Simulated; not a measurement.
# Ho2Ir4, PBE: a self-consistent calculation at fixed positions

Program: an electronic-structure code (development build), plane waves with its own PAW datasets. The cell matches entry 1523599 of the Crystallography Open Database, at 1.048 times its volume per atom.

## Input

Lengths are in Å, energies in eV and positions fractional. Keys for the starting density, mixing and convergence are left out.

```yaml
crystal:
  lattice:
    - [0.0, 3.81113321, 3.81113321]
    - [3.81113321, 0.0, 3.81113321]
    - [3.81113321, 3.81113321, 0.0]
  atoms:
    - { symbol: Ho, position: [0.0, 0.0, 0.0] }
    - { symbol: Ho, position: [0.25, 0.25, 0.25] }
    - { symbol: Ir, position: [0.625, 0.625, 0.625] }
    - { symbol: Ir, position: [0.125, 0.625, 0.625] }
    - { symbol: Ir, position: [0.625, 0.625, 0.125] }
    - { symbol: Ir, position: [0.625, 0.125, 0.625] }
kpoints:
  mp_grid: { grid: [4, 4, 4], shift: [0.0, 0.0, 0.0] }
magnetization:
  spin_polarized: true
scf:
  occupations: { method: fermi_dirac, width: 0.1083 }
hamiltonian:
  pseudopotentials: { kind: paw }
  xc: pbe
basis:
  ecutwfc: 420
```

## Result

- Free energy: -70384.2684 eV per cell, -11730.7114 eV per atom (its zero depends on the PAW datasets)
- Energy extrapolated to zero smearing: -70384.1058 eV per cell
- Valence electrons: 110
- k-points at the start of the run: 36 (the crystal's symmetry wasn't imposed)
- Spin: collinear
- Total spin moment of the cell: about 7.4 μB

Electrons near each atom are the smooth valence density's integral over a sphere (radii in Å: Ho 1.40, Ir 1.40). The spheres may overlap, only waves up to 11 Å⁻¹ are summed, and the values aren't ionic charges. The spin moments are the program's own, from other spheres that don't overlap.

| Atom | Electrons | Spin moment, μB |
|---|---|---|
| Ho 1 | 18.91 | 3.69 |
| Ho 2 | 18.91 | 3.69 |
| Ir 3 | 16.06 | 0.01 |
| Ir 4 | 16.06 | 0.01 |
| Ir 5 | 16.06 | 0.01 |
| Ir 6 | 16.06 | 0.01 |

Long-wave Fourier components of the smooth valence density, as its integral over the cell times exp(-iG·r), in electrons:

| h k l | d, Å | Re | Im |
|---|---|---|---|
| 0 0 1 | 4.401 | -1.93 | 1.93 |
| 0 1 0 | 4.401 | -1.93 | 1.93 |
| 1 0 0 | 4.401 | -1.93 | 1.93 |
| 1 1 1 | 4.401 | -1.93 | -1.93 |
| 1 2 1 | 2.695 | 24.7 | 0.00 |
| 2 1 1 | 2.695 | 24.7 | 0.00 |
| 0 1 -1 | 2.695 | 24.7 | 0.00 |
| 1 0 -1 | 2.695 | 24.7 | 0.00 |
| 1 1 2 | 2.695 | 24.7 | 0.00 |
| 1 -1 0 | 2.695 | 24.7 | 0.00 |
| 0 1 2 | 2.298 | 21.0 | 21.0 |
| 0 2 1 | 2.298 | 21.0 | 21.0 |
| 1 0 2 | 2.298 | 21.0 | 21.0 |
| 1 1 -1 | 2.298 | 21.0 | -21.0 |

This state isn't known to be the ground state. An open f shell has many self-consistent states, and a run often ends in a higher one.
